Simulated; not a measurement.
# SbCo, PBE: a self-consistent calculation at fixed positions

Program: an electronic-structure code (development build), plane waves with its own PAW datasets. The cell is a known structure type with other elements put in, then strained and with its atoms displaced. It was generated, and needn't be a real material.

## Input

Lengths are in Å, energies in eV and positions fractional. Keys for the starting density, mixing and convergence are left out.

```yaml
crystal:
  lattice:
    - [3.32938, -0.011107, -0.013388]
    - [-0.011107, 3.342427, 0.052749]
    - [-0.013388, 0.052749, 3.251388]
  atoms:
    - { symbol: Sb, position: [0.011176, 0.011744, 0.036002] }
    - { symbol: Co, position: [0.495239, 0.521249, 0.462055] }
kpoints:
  mp_grid: { grid: [5, 5, 6], shift: [0.5, 0.0, 0.5] }
magnetization:
  spin_polarized: false
scf:
  occupations: { method: fermi_dirac }
  lower_state_search: "off"
hamiltonian:
  pseudopotentials: { kind: paw }
  xc: pbe
basis:
  ecutwfc: 420
```

## Result

- Free energy: -11609.8803 eV per cell, -5804.9401 eV per atom (its zero depends on the PAW datasets)
- Energy extrapolated to zero smearing: -11609.8301 eV per cell
- Valence electrons: 32
- k-points at the start of the run: 75
- Spin: not polarised

Electrons near each atom are the smooth valence density's integral over a sphere (radii in Å: Sb 1.40, Co 1.39). The spheres may overlap, only waves up to 11 Å⁻¹ are summed, and the values aren't ionic charges.

| Atom | Electrons |
|---|---|
| Sb 1 | 13.09 |
| Co 2 | 16.42 |

Long-wave Fourier components of the smooth valence density, as the integral over the cell of the density times exp(-iG·r), in electrons:

| h k l | d, Å | Re | Im |
|---|---|---|---|
| 0 1 0 | 3.341 | -3.58 | 1.07 |
| 1 0 0 | 3.329 | -3.70 | -1.08 |
| 0 0 1 | 3.250 | -3.56 | -5.26 |
| 0 1 1 | 2.368 | 17.6 | -0.92 |
| 1 -1 0 | 2.366 | 17.8 | 1.82 |
| 1 1 0 | 2.351 | 17.7 | -2.13 |
| 1 0 -1 | 2.335 | 17.5 | -1.18 |
| 1 0 1 | 2.316 | 17.0 | 0.88 |
| 0 1 -1 | 2.293 | 16.7 | -2.88 |
| 1 -1 -1 | 1.939 | -3.80 | 1.98 |
| 1 1 1 | 1.920 | -3.95 | -3.26 |
| 1 1 -1 | 1.890 | -3.14 | 3.50 |
| 1 -1 1 | 1.888 | -3.05 | -4.76 |
| 0 2 0 | 1.671 | 12.4 | -2.81 |

This state isn't known to be the ground state. Spin polarisation was switched off, and a magnetic state may lie much lower.
